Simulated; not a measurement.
# Cd4Cl6Ge2, r2SCAN with spin-orbit coupling: a self-consistent calculation at fixed positions

Program: an electronic-structure code (development build), plane waves with its own PAW datasets. The cell is a known structure type with other elements put in, then strained and with its atoms displaced. It was generated, and needn't be a real material.

## Input

Lengths are in Å, energies in eV and positions fractional. Keys for the starting density, mixing and convergence are left out.

```yaml
crystal:
  lattice:
    - [6.467628, 3.646093, 0.145597]
    - [6.518658, -3.731092, 0.127331]
    - [-0.146845, -0.016369, -6.859665]
  atoms:
    - { symbol: Cd, position: [0.007502, 0.309722, 0.033573] }
    - { symbol: Cd, position: [0.006182, 0.676231, 0.517937] }
    - { symbol: Cd, position: [0.67497, 0.031163, 0.017977] }
    - { symbol: Cd, position: [0.292024, 0.032002, 0.547012] }
    - { symbol: Cl, position: [0.308702, 0.680432, 0.700846] }
    - { symbol: Cl, position: [0.667148, 0.322241, 0.214334] }
    - { symbol: Cl, position: [0.967557, 0.324211, 0.592052] }
    - { symbol: Cl, position: [0.070244, 0.685146, 0.103868] }
    - { symbol: Cl, position: [0.645361, 0.067377, 0.579204] }
    - { symbol: Cl, position: [0.342303, 0.96042, 0.085747] }
    - { symbol: Ge, position: [0.405529, 0.570193, 0.02719] }
    - { symbol: Ge, position: [0.611415, 0.414362, 0.533687] }
kpoints:
  mp_grid: { grid: [3, 3, 3], shift: [0.0, 0.0, 0.0] }
magnetization:
  noncollinear: true
  spin_orbit: true
scf:
  occupations: { method: fermi_dirac }
hamiltonian:
  pseudopotentials: { kind: paw_fr }
  xc: r2scan
basis:
  ecutwfc: 500
```

## Result

- Free energy: -48139.3743 eV per cell, -4011.6145 eV per atom (its zero depends on the PAW datasets)
- Energy extrapolated to zero smearing: -48139.2706 eV per cell
- Valence electrons: 150
- k-points at the start of the run: 14
- Spin: spinor wavefunctions, with every site's spin moment under 0.01 μB

Electrons near each atom are the smooth valence density's integral over a sphere (radii in Å: Cd 1.40, Cl 1.28, Ge 1.40). The spheres may overlap, only waves up to 11 Å⁻¹ are summed, and the values aren't ionic charges.

| Atom | Electrons |
|---|---|
| Cd 1 | 18.65 |
| Cd 2 | 18.63 |
| Cd 3 | 18.63 |
| Cd 4 | 18.68 |
| Cl 5 | 6.36 |
| Cl 6 | 6.44 |
| Cl 7 | 6.34 |
| Cl 8 | 6.26 |
| Cl 9 | 6.20 |
| Cl 10 | 6.19 |
| Ge 11 | 12.92 |
| Ge 12 | 12.86 |

Long-wave Fourier components of the smooth valence density, as its integral over the cell times exp(-iG·r), in electrons:

| h k l | d, Å | Re | Im |
|---|---|---|---|
| 0 0 1 | 6.855 | -0.28 | 1.30 |
| 1 1 0 | 6.488 | 4.16 | 2.23 |
| 0 1 0 | 6.451 | -0.38 | -9.58 |
| 1 0 0 | 6.376 | 2.31 | -3.76 |
| 1 1 -1 | 4.815 | 0.53 | 4.49 |
| 0 1 -1 | 4.737 | 6.21 | -13.9 |
| 1 0 -1 | 4.729 | -11.1 | 10.3 |
| 0 1 1 | 4.660 | -2.01 | -8.28 |
| 1 1 1 | 4.615 | 6.15 | 2.20 |
| 1 0 1 | 4.611 | 1.80 | 6.90 |
| 1 2 0 | 3.754 | -61.9 | 2.52 |
| 2 1 0 | 3.709 | -57.3 | 0.15 |
| 1 -1 0 | 3.688 | -32.5 | -3.92 |
| 0 0 2 | 3.428 | 72.8 | -47.2 |

This state isn't known to be the ground state.
